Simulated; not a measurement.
# MgK2Zn4, a composed functional: a self-consistent calculation at fixed positions

Program: an electronic-structure code (development build), plane waves with its own PAW datasets. The cell is a known structure type with other elements put in, at an estimated volume. It was generated, and needn't be a real material.

## Input

Lengths are in Å, energies in eV and positions fractional. Keys for the starting density, mixing and convergence are left out.

```yaml
crystal:
  lattice:
    - [0.0, 4.379668, 0.0]
    - [4.379668, 0.0, 0.0]
    - [2.189834, 2.189834, -7.374555]
  atoms:
    - { symbol: Mg, position: [0.0, 0.0, 0.0] }
    - { symbol: K, position: [0.3513, 0.3513, 0.2974] }
    - { symbol: K, position: [0.6487, 0.6487, 0.7026] }
    - { symbol: Zn, position: [0.1472, 0.1472, 0.7056] }
    - { symbol: Zn, position: [0.8528, 0.8528, 0.2944] }
    - { symbol: Zn, position: [0.5, 0.0, 0.0] }
    - { symbol: Zn, position: [0.0, 0.5, 0.0] }
kpoints:
  mp_grid: { grid: [4, 4, 3], shift: [0.5, 0.5, 0.5] }
magnetization:
  spin_polarized: false
scf:
  occupations: { method: fermi_dirac }
  lower_state_search: "off"
hamiltonian:
  pseudopotentials: { kind: paw }
  xc:
    exchange: { pbe: { weight: 1.0, kappa: 0.936, mu: 0.2553 } }
    correlation: pbesol
basis:
  ecutwfc: 420
```

## Result

- Free energy: -18394.8770 eV per cell, -2627.8396 eV per atom (its zero depends on the PAW datasets)
- Energy extrapolated to zero smearing: -18394.8287 eV per cell
- Valence electrons: 76
- k-points at the start of the run: 16
- Spin: not polarised

Electrons near each atom are the smooth valence density's integral over a sphere (radii in Å: Mg 1.40, K 1.40, Zn 1.40). The spheres may overlap, only waves up to 11 Å⁻¹ are summed, and the values aren't ionic charges.

| Atom | Electrons |
|---|---|
| Mg 1 | 10.42 |
| K 2 | 7.99 |
| K 3 | 7.99 |
| Zn 4 | 11.26 |
| Zn 5 | 11.26 |
| Zn 6 | 11.48 |
| Zn 7 | 11.48 |

Long-wave Fourier components of the smooth valence density, as its integral over the cell times exp(-iG·r), in electrons:

| h k l | d, Å | Re | Im |
|---|---|---|---|
| 0 0 1 | 7.375 | 20.9 | 0.00 |
| 0 1 0 | 4.199 | 12.4 | 0.00 |
| 0 1 1 | 4.199 | 12.4 | 0.00 |
| 1 0 0 | 4.199 | 12.4 | 0.00 |
| 1 0 1 | 4.199 | 12.4 | 0.00 |
| 0 0 2 | 3.687 | 0.79 | 0.00 |
| 0 1 2 | 3.270 | 1.17 | 0.00 |
| 0 1 -1 | 3.270 | 1.16 | 0.00 |
| 1 0 2 | 3.270 | 1.17 | 0.00 |
| 1 0 -1 | 3.270 | 1.16 | 0.00 |
| 1 1 1 | 3.097 | 17.6 | 0.00 |
| 1 -1 0 | 3.097 | 17.6 | 0.00 |
| 1 1 0 | 2.855 | -16.8 | 0.00 |
| 1 1 2 | 2.855 | -16.8 | 0.00 |

This state isn't known to be the ground state.
